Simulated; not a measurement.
# Pd4Sb4, PBE: a self-consistent calculation at fixed positions

Program: an electronic-structure code (development build), plane waves with its own PAW datasets. The cell is a known structure type with other elements put in, then strained and with its atoms displaced. It was generated, and needn't be a real material.

## Input

Lengths are in Å, energies in eV and positions fractional. Keys for the starting density, mixing and convergence are left out.

```yaml
crystal:
  lattice:
    - [6.099422, -0.045803, 0.005894]
    - [-0.029622, 3.914343, 0.004856]
    - [0.006242, 0.007951, 6.38833]
  atoms:
    - { symbol: Pd, position: [0.994277, 0.229529, 0.201813] }
    - { symbol: Pd, position: [0.476517, 0.744191, 0.722047] }
    - { symbol: Pd, position: [0.492111, 0.275424, 0.293668] }
    - { symbol: Pd, position: [0.990235, 0.762807, 0.787228] }
    - { symbol: Sb, position: [0.178279, 0.245007, 0.589806] }
    - { symbol: Sb, position: [0.285858, 0.713446, 0.096781] }
    - { symbol: Sb, position: [0.694148, 0.254596, 0.907737] }
    - { symbol: Sb, position: [0.804577, 0.733946, 0.424373] }
kpoints:
  mp_grid: { grid: [3, 5, 3], shift: [0.0, 0.0, 0.5] }
magnetization:
  spin_polarized: false
scf:
  occupations: { method: gaussian, width: 0.0581 }
  lower_state_search: "off"
hamiltonian:
  pseudopotentials: { kind: paw }
  xc: pbe
basis:
  ecutwfc: 420
```

## Result

- Free energy: -53831.3192 eV per cell, -6728.9149 eV per atom (its zero depends on the PAW datasets)
- Energy extrapolated to zero smearing: -53831.3152 eV per cell
- Valence electrons: 132
- k-points at the start of the run: 23
- Spin: not polarised

Electrons near each atom are the smooth valence density's integral over a sphere (radii in Å: Pd 1.40, Sb 1.40). The spheres may overlap, only waves up to 11 Å⁻¹ are summed, and the values aren't ionic charges.

| Atom | Electrons |
|---|---|
| Pd 1 | 17.52 |
| Pd 2 | 17.48 |
| Pd 3 | 17.47 |
| Pd 4 | 17.60 |
| Sb 5 | 13.27 |
| Sb 6 | 13.28 |
| Sb 7 | 13.24 |
| Sb 8 | 13.24 |

Long-wave Fourier components of the smooth valence density, as its integral over the cell times exp(-iG·r), in electrons:

| h k l | d, Å | Re | Im |
|---|---|---|---|
| 0 0 1 | 6.388 | 0.38 | 1.35 |
| 1 0 0 | 6.099 | 2.76 | -1.52 |
| 1 0 1 | 4.416 | 0.47 | 0.17 |
| 1 0 -1 | 4.407 | 1.98 | -0.38 |
| 0 1 0 | 3.914 | -3.30 | -0.09 |
| 0 1 1 | 3.341 | -28.5 | 2.25 |
| 0 1 -1 | 3.334 | 28.3 | -3.04 |
| 1 -1 0 | 3.317 | 4.09 | 0.72 |
| 1 1 0 | 3.272 | 6.79 | 1.21 |
| 0 0 2 | 3.194 | -26.6 | -0.32 |
| 2 0 0 | 3.049 | 19.2 | 3.68 |
| 1 -1 -1 | 2.945 | -27.0 | 4.91 |
| 1 -1 1 | 2.942 | -26.4 | 0.28 |
| 1 1 1 | 2.916 | 29.5 | 0.58 |

This state isn't known to be the ground state.
